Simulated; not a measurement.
# BeTe5La4, r2SCAN: a self-consistent calculation at fixed positions

Program: an electronic-structure code (development build), plane waves with its own PAW datasets. The cell is a stack of two films. It was generated, and needn't be a real material.

## Input

Lengths are in Å, energies in eV and positions fractional. Keys for the starting density, mixing and convergence are left out.

```yaml
crystal:
  lattice:
    - [4.091452, 0.050729, 0.007979]
    - [2.001793, -3.644856, 0.045037]
    - [0.039377, -0.233923, 20.210396]
  atoms:
    - { symbol: Be, position: [0.497842, 0.075532, 0.050304] }
    - { symbol: Te, position: [0.834746, 0.420334, 0.082504] }
    - { symbol: Te, position: [0.206253, 0.004214, 0.311276] }
    - { symbol: Te, position: [0.535432, 0.341558, 0.5171] }
    - { symbol: Te, position: [0.852168, 0.668152, 0.723408] }
    - { symbol: Te, position: [0.201136, 0.012528, 0.930864] }
    - { symbol: La, position: [0.530965, 0.345768, 0.210664] }
    - { symbol: La, position: [0.894896, 0.664483, 0.415684] }
    - { symbol: La, position: [0.206915, 0.998671, 0.618216] }
    - { symbol: La, position: [0.542947, 0.317548, 0.824683] }
kpoints:
  mp_grid: { grid: [5, 5, 1], shift: [0.0, 0.5, 0.5] }
magnetization:
  spin_polarized: false
scf:
  occupations: { method: fermi_dirac }
  lower_state_search: "off"
hamiltonian:
  pseudopotentials: { kind: paw }
  xc: r2scan
basis:
  ecutwfc: 500
```

## Result

- Free energy: -60138.7673 eV per cell, -6013.8767 eV per atom (its zero depends on the PAW datasets)
- Energy extrapolated to zero smearing: -60138.6853 eV per cell
- Valence electrons: 126
- k-points at the start of the run: 13
- Spin: not polarised

Electrons near each atom are the smooth valence density's integral over a sphere (radii in Å: Be 1.31, Te 1.40, La 1.40). The spheres may overlap, only waves up to 11 Å⁻¹ are summed, and the values aren't ionic charges.

| Atom | Electrons |
|---|---|
| Be 1 | 1.59 |
| Te 2 | 14.29 |
| Te 3 | 14.33 |
| Te 4 | 14.35 |
| Te 5 | 14.34 |
| Te 6 | 14.20 |
| La 7 | 8.26 |
| La 8 | 8.24 |
| La 9 | 8.24 |
| La 10 | 8.22 |

Long-wave Fourier components of the smooth valence density, as its integral over the cell times exp(-iG·r), in electrons:

| h k l | d, Å | Re | Im |
|---|---|---|---|
| 0 0 1 | 20.206 | -4.03 | 1.86 |
| 0 0 2 | 10.103 | -0.31 | 1.99 |
| 0 0 3 | 6.736 | 2.31 | -0.54 |
| 0 0 4 | 5.052 | 5.28 | -5.74 |
| 0 0 5 | 4.041 | -26.2 | 8.46 |
| 0 1 0 | 3.669 | -1.05 | -11.1 |
| 0 1 1 | 3.624 | -7.07 | -6.20 |
| 1 0 0 | 3.611 | 2.30 | 0.23 |
| 0 1 -1 | 3.595 | 10.3 | -3.99 |
| 1 0 -1 | 3.559 | 12.1 | -0.10 |
| 1 0 1 | 3.550 | 2.59 | 1.37 |
| 1 1 0 | 3.536 | 4.66 | -18.1 |
| 1 1 1 | 3.492 | -8.59 | -25.6 |
| 1 1 -1 | 3.475 | 8.14 | -9.56 |

This state isn't known to be the ground state.
